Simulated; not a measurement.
# N2ZnNa6, r2SCAN: a self-consistent calculation at fixed positions

Program: an electronic-structure code (development build), plane waves with its own PAW datasets. The cell is a known structure type with other elements put in, at an estimated volume. It was generated, and needn't be a real material.

## Input

Lengths are in Å, energies in eV and positions fractional. Keys for the starting density, mixing and convergence are left out.

```yaml
crystal:
  lattice:
    - [0.0, 5.058428, 0.0]
    - [4.656586, -2.529214, 0.0]
    - [1.208679, 0.0, -8.524597]
  atoms:
    - { symbol: "N", position: [0.14474, 0.28948, 0.75097] }
    - { symbol: "N", position: [0.85526, 0.71052, 0.24903] }
    - { symbol: Zn, position: [0.0, 0.0, 0.0] }
    - { symbol: Na, position: [0.4703, 0.9406, 0.7247] }
    - { symbol: Na, position: [0.5297, 0.0594, 0.2753] }
    - { symbol: Na, position: [0.2926, 0.5852, 0.0705] }
    - { symbol: Na, position: [0.7074, 0.4148, 0.9295] }
    - { symbol: Na, position: [0.1736, 0.3472, 0.4092] }
    - { symbol: Na, position: [0.8264, 0.6528, 0.5908] }
kpoints:
  mp_grid: { grid: [4, 4, 2], shift: [0.0, 0.5, 0.0] }
magnetization:
  spin_polarized: false
scf:
  occupations: { method: fermi_dirac, width: 0.1194 }
  lower_state_search: "off"
hamiltonian:
  pseudopotentials: { kind: paw }
  xc: r2scan
total_charge: 1
basis:
  ecutwfc: 500
```

## Result

- Free energy: -13026.0758 eV per cell, -1447.3418 eV per atom (its zero depends on the PAW datasets)
- Energy extrapolated to zero smearing: -13026.0087 eV per cell
- Valence electrons: 75
- k-points at the start of the run: 12
- Spin: not polarised

Electrons near each atom are the smooth valence density's integral over a sphere (radii in Å: N 1.02, Zn 1.40, Na 1.40). The spheres may overlap, only waves up to 11 Å⁻¹ are summed, and the values aren't ionic charges.

| Atom | Electrons |
|---|---|
| N 1 | 4.32 |
| N 2 | 4.32 |
| Zn 3 | 10.96 |
| Na 4 | 8.17 |
| Na 5 | 8.17 |
| Na 6 | 8.23 |
| Na 7 | 8.23 |
| Na 8 | 8.15 |
| Na 9 | 8.15 |

Long-wave Fourier components of the smooth valence density, as its integral over the cell times exp(-iG·r), in electrons:

| h k l | d, Å | Re | Im |
|---|---|---|---|
| 0 0 1 | 8.525 | 9.83 | 0.00 |
| 0 1 0 | 4.611 | 0.20 | 0.00 |
| 1 0 0 | 4.435 | 3.61 | 0.00 |
| 1 -1 0 | 4.435 | 3.61 | 0.00 |
| 0 1 1 | 4.317 | 3.09 | 0.00 |
| 0 0 2 | 4.262 | 2.42 | 0.00 |
| 1 0 1 | 4.048 | -0.98 | 0.00 |
| 1 -1 -1 | 4.048 | -0.98 | 0.00 |
| 0 1 -1 | 3.836 | 3.42 | 0.00 |
| 1 0 -1 | 3.830 | 6.32 | 0.00 |
| 1 -1 1 | 3.830 | 6.32 | 0.00 |
| 0 1 2 | 3.375 | 5.02 | 0.00 |
| 1 0 2 | 3.182 | 17.5 | 0.00 |
| 1 -1 -2 | 3.182 | 17.5 | 0.00 |

This state isn't known to be the ground state.
